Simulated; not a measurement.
# Sn2ZnNa6, PBEsol: a self-consistent calculation at fixed positions

Program: an electronic-structure code (development build), plane waves with its own PAW datasets. The cell is a known structure type with other elements put in, at an estimated volume, with no exact symmetry. It was generated, and needn't be a real material.

## Input

Lengths are in Å, energies in eV and positions fractional. Keys for the starting density, mixing and convergence are left out.

```yaml
crystal:
  lattice:
    - [-0.01420919, 5.43812472, -0.02681382]
    - [5.05875086, -2.73214207, 0.00040064]
    - [1.33503203, 0.04179231, -9.33025967]
  atoms:
    - { symbol: Sn, position: [0.113121, 0.307257, 0.750035] }
    - { symbol: Sn, position: [0.786573, 0.688697, 0.262414] }
    - { symbol: Zn, position: [0.023608, 0.024604, 0.983893] }
    - { symbol: Na, position: [0.413109, 0.914574, 0.746727] }
    - { symbol: Na, position: [0.544348, 0.110642, 0.233185] }
    - { symbol: Na, position: [0.276719, 0.58988, 0.058997] }
    - { symbol: Na, position: [0.68752, 0.439429, 0.926078] }
    - { symbol: Na, position: [0.193167, 0.391406, 0.362681] }
    - { symbol: Na, position: [0.843256, 0.689589, 0.625896] }
kpoints:
  mp_grid: { grid: [4, 4, 2], shift: [0.5, 0.5, 0.0] }
magnetization:
  spin_polarized: false
scf:
  occupations: { method: fermi_dirac }
  lower_state_search: "off"
hamiltonian:
  pseudopotentials: { kind: paw }
  xc: pbesol
basis:
  ecutwfc: 420
```

## Result

- Free energy: -24036.2894 eV per cell, -2670.6988 eV per atom (its zero depends on the PAW datasets)
- Energy extrapolated to zero smearing: -24036.2712 eV per cell
- Valence electrons: 94
- k-points at the start of the run: 16
- Spin: not polarised

Electrons near each atom are the smooth valence density's integral over a sphere (radii in Å: Sn 1.40, Zn 1.40, Na 1.40). The spheres may overlap, only waves up to 11 Å⁻¹ are summed, and the values aren't ionic charges.

| Atom | Electrons |
|---|---|
| Sn 1 | 12.31 |
| Sn 2 | 12.22 |
| Zn 3 | 11.15 |
| Na 4 | 8.27 |
| Na 5 | 8.29 |
| Na 6 | 8.30 |
| Na 7 | 8.31 |
| Na 8 | 8.26 |
| Na 9 | 8.22 |

Long-wave Fourier components of the smooth valence density, as its integral over the cell times exp(-iG·r), in electrons:

| h k l | d, Å | Re | Im |
|---|---|---|---|
| 0 0 1 | 9.326 | 15.2 | 1.52 |
| 0 1 0 | 4.999 | -8.15 | 0.88 |
| 1 -1 0 | 4.790 | 12.4 | 1.30 |
| 1 0 0 | 4.764 | 9.82 | -1.08 |
| 0 1 1 | 4.697 | 10.2 | 0.12 |
| 0 0 2 | 4.663 | -18.2 | 2.71 |
| 1 0 1 | 4.382 | 8.39 | 5.04 |
| 1 -1 -1 | 4.370 | 4.85 | 2.02 |
| 0 1 -1 | 4.163 | -1.15 | -6.91 |
| 1 -1 1 | 4.160 | -1.71 | -2.58 |
| 1 0 -1 | 4.115 | -6.82 | -9.77 |
| 0 1 2 | 3.685 | 10.8 | -2.68 |
| 1 0 2 | 3.469 | 11.1 | -1.63 |
| 1 -1 -2 | 3.447 | 11.4 | -5.56 |

This state isn't known to be the ground state.
